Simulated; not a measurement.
# F2Ag2O8, PBE: a self-consistent calculation at fixed positions

Program: an electronic-structure code (development build), plane waves with its own PAW datasets. The cell is a known structure type with other elements put in, at an estimated volume. It was generated, and needn't be a real material.

## Input

Lengths are in Å, energies in eV and positions fractional. Keys for the starting density, mixing and convergence are left out.

```yaml
crystal:
  lattice:
    - [0.0, 5.30603, 0.0]
    - [5.30603, 0.0, 0.0]
    - [2.653015, 2.653015, -5.823754]
  atoms:
    - { symbol: F, position: [0.375, 0.125, 0.75] }
    - { symbol: F, position: [0.625, 0.875, 0.25] }
    - { symbol: Ag, position: [0.125, 0.375, 0.25] }
    - { symbol: Ag, position: [0.875, 0.625, 0.75] }
    - { symbol: O, position: [0.42408, 0.27248, 0.91624] }
    - { symbol: O, position: [0.77248, 0.65968, 0.41624] }
    - { symbol: O, position: [0.15968, 0.81128, 0.91624] }
    - { symbol: O, position: [0.31128, 0.92408, 0.41624] }
    - { symbol: O, position: [0.57592, 0.72752, 0.08376] }
    - { symbol: O, position: [0.22752, 0.34032, 0.58376] }
    - { symbol: O, position: [0.84032, 0.18872, 0.08376] }
    - { symbol: O, position: [0.68872, 0.07592, 0.58376] }
kpoints:
  mp_grid: { grid: [4, 4, 3], shift: [0.5, 0.5, 0.5] }
magnetization:
  spin_polarized: false
scf:
  occupations: { method: fermi_dirac }
  lower_state_search: "off"
hamiltonian:
  pseudopotentials: { kind: paw }
  xc: pbe
basis:
  ecutwfc: 420
```

## Result

- Free energy: -21291.6619 eV per cell, -1774.3052 eV per atom (its zero depends on the PAW datasets)
- Energy extrapolated to zero smearing: -21291.3688 eV per cell
- Valence electrons: 100
- k-points at the start of the run: 24
- Spin: not polarised

Electrons near each atom are the smooth valence density's integral over a sphere (radii in Å: F 0.96, Ag 1.40, O 0.95). The spheres may overlap, only waves up to 11 Å⁻¹ are summed, and the values aren't ionic charges.

| Atom | Electrons |
|---|---|
| F 1 | 6.46 |
| F 2 | 6.46 |
| Ag 3 | 17.58 |
| Ag 4 | 17.58 |
| O 5 | 5.23 |
| O 6 | 5.23 |
| O 7 | 5.23 |
| O 8 | 5.23 |
| O 9 | 5.23 |
| O 10 | 5.23 |
| O 11 | 5.23 |
| O 12 | 5.23 |

Long-wave Fourier components of the smooth valence density, as its integral over the cell times exp(-iG·r), in electrons:

| h k l | d, Å | Re | Im |
|---|---|---|---|
| 0 1 0 | 4.829 | -7.53 | 0.00 |
| 0 1 1 | 4.829 | -7.53 | 0.00 |
| 1 0 0 | 4.829 | 7.53 | 0.00 |
| 1 0 1 | 4.829 | -7.53 | 0.00 |
| 1 1 0 | 3.154 | -37.5 | 0.00 |
| 1 1 2 | 3.154 | 37.5 | 0.00 |
| 1 -1 1 | 3.154 | 37.5 | 0.00 |
| 1 -1 -1 | 3.154 | -37.5 | 0.00 |
| 0 1 2 | 3.133 | 4.17 | 0.00 |
| 0 1 -1 | 3.133 | 4.17 | 0.00 |
| 1 0 2 | 3.133 | -4.17 | 0.00 |
| 1 0 -1 | 3.133 | 4.17 | 0.00 |
| 0 0 2 | 2.912 | -18.0 | 0.00 |
| 0 2 1 | 2.653 | 15.7 | 0.00 |

This state isn't known to be the ground state.
